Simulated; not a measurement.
# F4Cs2Ag, PBE: a self-consistent calculation at fixed positions

Program: an electronic-structure code (development build), plane waves with its own PAW datasets. The cell matches entry 1509284 of the Crystallography Open Database, at 0.982 times its volume per atom.

## Input

Lengths are in Å, energies in eV and positions fractional. Keys for the starting density, mixing and convergence are left out.

```yaml
crystal:
  lattice:
    - [0.0, 4.553773, 0.0]
    - [4.553773, 0.0, 0.0]
    - [2.276887, 2.276887, -7.053825]
  atoms:
    - { symbol: F, position: [0.15, 0.15, 0.7] }
    - { symbol: F, position: [0.85, 0.85, 0.3] }
    - { symbol: Cs, position: [0.36, 0.36, 0.28] }
    - { symbol: Cs, position: [0.64, 0.64, 0.72] }
    - { symbol: F, position: [0.5, 0.0, 0.0] }
    - { symbol: F, position: [0.0, 0.5, 0.0] }
    - { symbol: Ag, position: [0.0, 0.0, 0.0] }
kpoints:
  mp_grid: { grid: [4, 4, 3], shift: [0.5, 0.5, 0.5] }
magnetization:
  spin_polarized: false
scf:
  occupations: { method: fermi_dirac }
  lower_state_search: "off"
hamiltonian:
  pseudopotentials: { kind: paw }
  xc: pbe
basis:
  ecutwfc: 420
```

## Result

- Free energy: -22169.0000 eV per cell, -3167.0000 eV per atom (its zero depends on the PAW datasets)
- Energy extrapolated to zero smearing: -22168.9326 eV per cell
- Valence electrons: 65
- k-points at the start of the run: 16
- Spin: not polarised

Electrons near each atom are the smooth valence density's integral over a sphere (radii in Å: F 0.96, Cs 1.40, Ag 1.40). The spheres may overlap, only waves up to 11 Å⁻¹ are summed, and the values aren't ionic charges.

| Atom | Electrons |
|---|---|
| F 1 | 6.66 |
| F 2 | 6.66 |
| Cs 3 | 6.70 |
| Cs 4 | 6.70 |
| F 5 | 6.66 |
| F 6 | 6.66 |
| Ag 7 | 17.94 |

Long-wave Fourier components of the smooth valence density, as its integral over the cell times exp(-iG·r), in electrons:

| h k l | d, Å | Re | Im |
|---|---|---|---|
| 0 0 1 | 7.054 | 24.1 | 0.00 |
| 0 1 0 | 4.334 | 16.2 | 0.00 |
| 0 1 1 | 4.334 | 16.2 | 0.00 |
| 1 0 0 | 4.334 | 16.2 | 0.00 |
| 1 0 1 | 4.334 | 16.2 | 0.00 |
| 0 0 2 | 3.527 | 8.63 | 0.00 |
| 0 1 2 | 3.271 | 8.49 | 0.00 |
| 0 1 -1 | 3.271 | 8.49 | 0.00 |
| 1 0 2 | 3.271 | 8.49 | 0.00 |
| 1 0 -1 | 3.271 | 8.49 | 0.00 |
| 1 -1 0 | 3.220 | 20.1 | 0.00 |
| 1 1 1 | 3.220 | 20.1 | 0.00 |
| 1 1 0 | 2.929 | -3.05 | 0.00 |
| 1 1 2 | 2.929 | -3.05 | 0.00 |

This state isn't known to be the ground state.
